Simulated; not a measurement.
# CH4, a composed functional: a self-consistent calculation at fixed positions

Program: an electronic-structure code (development build), plane waves with its own PAW datasets. The system is an isolated atom, molecule or cluster in a periodic box.

## Input

Lengths are in Å, energies in eV and positions fractional. Keys for the starting density, mixing and convergence are left out.

```yaml
crystal:
  lattice:
    - [11.324334, 0.0, 0.0]
    - [0.0, 11.17164, 0.0]
    - [0.0, 0.0, 11.346617]
  atoms:
    - { symbol: C, position: [0.496325211, 0.476954889, 0.5125445] }
    - { symbol: H, position: [0.426787868, 0.455125626, 0.574050278] }
    - { symbol: H, position: [0.474254602, 0.44960291, 0.425949722] }
    - { symbol: H, position: [0.573212132, 0.432621218, 0.544783059] }
    - { symbol: H, position: [0.504102086, 0.567378782, 0.513622584] }
kpoints:
  mp_grid: { grid: [1, 1, 1], shift: [0.0, 0.0, 0.0] }
magnetization:
  spin_polarized: false
scf:
  occupations: { method: fermi_dirac }
  lower_state_search: "off"
hamiltonian:
  pseudopotentials: { kind: paw }
  xc: { exchange: pbe, correlation: lyp }
basis:
  ecutwfc: 420
```

## Result

- Free energy: -315.4244 eV per cell, -63.0849 eV per atom (its zero depends on the PAW datasets)
- Energy extrapolated to zero smearing: -315.4244 eV per cell
- Valence electrons: 8
- k-points at the start of the run: 1
- Spin: not polarised

Electrons near each atom are the smooth valence density's integral over a sphere (radii in Å: C 1.06, H 0.66). The spheres may overlap, only waves up to 11 Å⁻¹ are summed, and the values aren't ionic charges.

| Atom | Electrons |
|---|---|
| C 1 | 4.75 |
| H 2 | 0.89 |
| H 3 | 0.91 |
| H 4 | 0.90 |
| H 5 | 0.97 |

Long-wave Fourier components of the smooth valence density, as its integral over the cell times exp(-iG·r), in electrons:

| h k l | d, Å | Re | Im |
|---|---|---|---|
| 0 0 1 | 11.347 | -7.48 | 0.65 |
| 1 0 0 | 11.324 | -7.51 | -0.22 |
| 0 1 0 | 11.172 | -7.43 | -1.13 |
| 1 0 1 | 8.015 | 7.05 | -0.40 |
| 1 0 -1 | 8.015 | 7.03 | 0.74 |
| 0 1 1 | 7.961 | 7.05 | 0.42 |
| 0 1 -1 | 7.961 | 6.85 | 1.62 |
| 1 1 0 | 7.953 | 6.97 | 1.25 |
| 1 -1 0 | 7.953 | 7.01 | -0.80 |
| 1 1 1 | 6.513 | -6.63 | -0.56 |
| 1 1 -1 | 6.513 | -6.44 | -1.64 |
| 1 -1 1 | 6.513 | -6.49 | 1.27 |
| 1 -1 -1 | 6.513 | -6.62 | 0.23 |
| 0 0 2 | 5.673 | 6.12 | -1.15 |

This state isn't known to be the ground state.
